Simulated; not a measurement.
# Rh2As4, PBE: a self-consistent calculation at fixed positions

Program: an electronic-structure code (development build), plane waves with its own PAW datasets. The cell is a known structure type with other elements put in, then strained and with its atoms displaced. It was generated, and needn't be a real material.

## Input

Lengths are in Å, energies in eV and positions fractional. Keys for the starting density, mixing and convergence are left out.

```yaml
crystal:
  lattice:
    - [5.39199, -0.016697, 0.006256]
    - [-0.019289, 6.031142, -0.034786]
    - [0.003573, -0.017199, 2.990008]
  atoms:
    - { symbol: Rh, position: [0.996101, 0.984055, 0.02636] }
    - { symbol: Rh, position: [0.48725, 0.495826, 0.500631] }
    - { symbol: As, position: [0.159138, 0.386061, 0.001206] }
    - { symbol: As, position: [0.85171, 0.644776, 0.004676] }
    - { symbol: As, position: [0.657766, 0.136613, 0.531633] }
    - { symbol: As, position: [0.346045, 0.883088, 0.494863] }
kpoints:
  mp_grid: { grid: [4, 3, 6], shift: [0.5, 0.5, 0.5] }
magnetization:
  spin_polarized: false
scf:
  occupations: { method: fermi_dirac }
  lower_state_search: "off"
hamiltonian:
  pseudopotentials: { kind: paw }
  xc: pbe
basis:
  ecutwfc: 420
```

## Result

- Free energy: -32231.7622 eV per cell, -5371.9604 eV per atom (its zero depends on the PAW datasets)
- Energy extrapolated to zero smearing: -32231.7184 eV per cell
- Valence electrons: 94
- k-points at the start of the run: 36
- Spin: not polarised

Electrons near each atom are the smooth valence density's integral over a sphere (radii in Å: Rh 1.40, As 1.40). The spheres may overlap, only waves up to 11 Å⁻¹ are summed, and the values aren't ionic charges.

| Atom | Electrons |
|---|---|
| Rh 1 | 16.72 |
| Rh 2 | 16.63 |
| As 3 | 14.42 |
| As 4 | 14.53 |
| As 5 | 14.40 |
| As 6 | 14.39 |

Long-wave Fourier components of the smooth valence density, as the integral over the cell of the density times exp(-iG·r), in electrons:

| h k l | d, Å | Re | Im |
|---|---|---|---|
| 0 1 0 | 6.031 | 0.28 | 1.73 |
| 1 0 0 | 5.392 | 0.32 | -1.16 |
| 1 -1 0 | 4.032 | 7.79 | -1.13 |
| 1 1 0 | 4.007 | 7.61 | 5.69 |
| 0 2 0 | 3.015 | 19.7 | 3.03 |
| 0 0 1 | 2.990 | 0.06 | -0.45 |
| 2 0 0 | 2.696 | 5.71 | 2.68 |
| 0 1 -1 | 2.691 | -8.29 | 3.57 |
| 0 1 1 | 2.667 | -4.47 | 2.68 |
| 1 -2 0 | 2.639 | -30.4 | -6.09 |
| 1 2 0 | 2.625 | 29.0 | -4.44 |
| 1 0 1 | 2.617 | 37.6 | -1.94 |
| 1 0 -1 | 2.612 | 40.6 | 3.28 |
| 2 -1 0 | 2.467 | 23.0 | -0.95 |

This state isn't known to be the ground state.
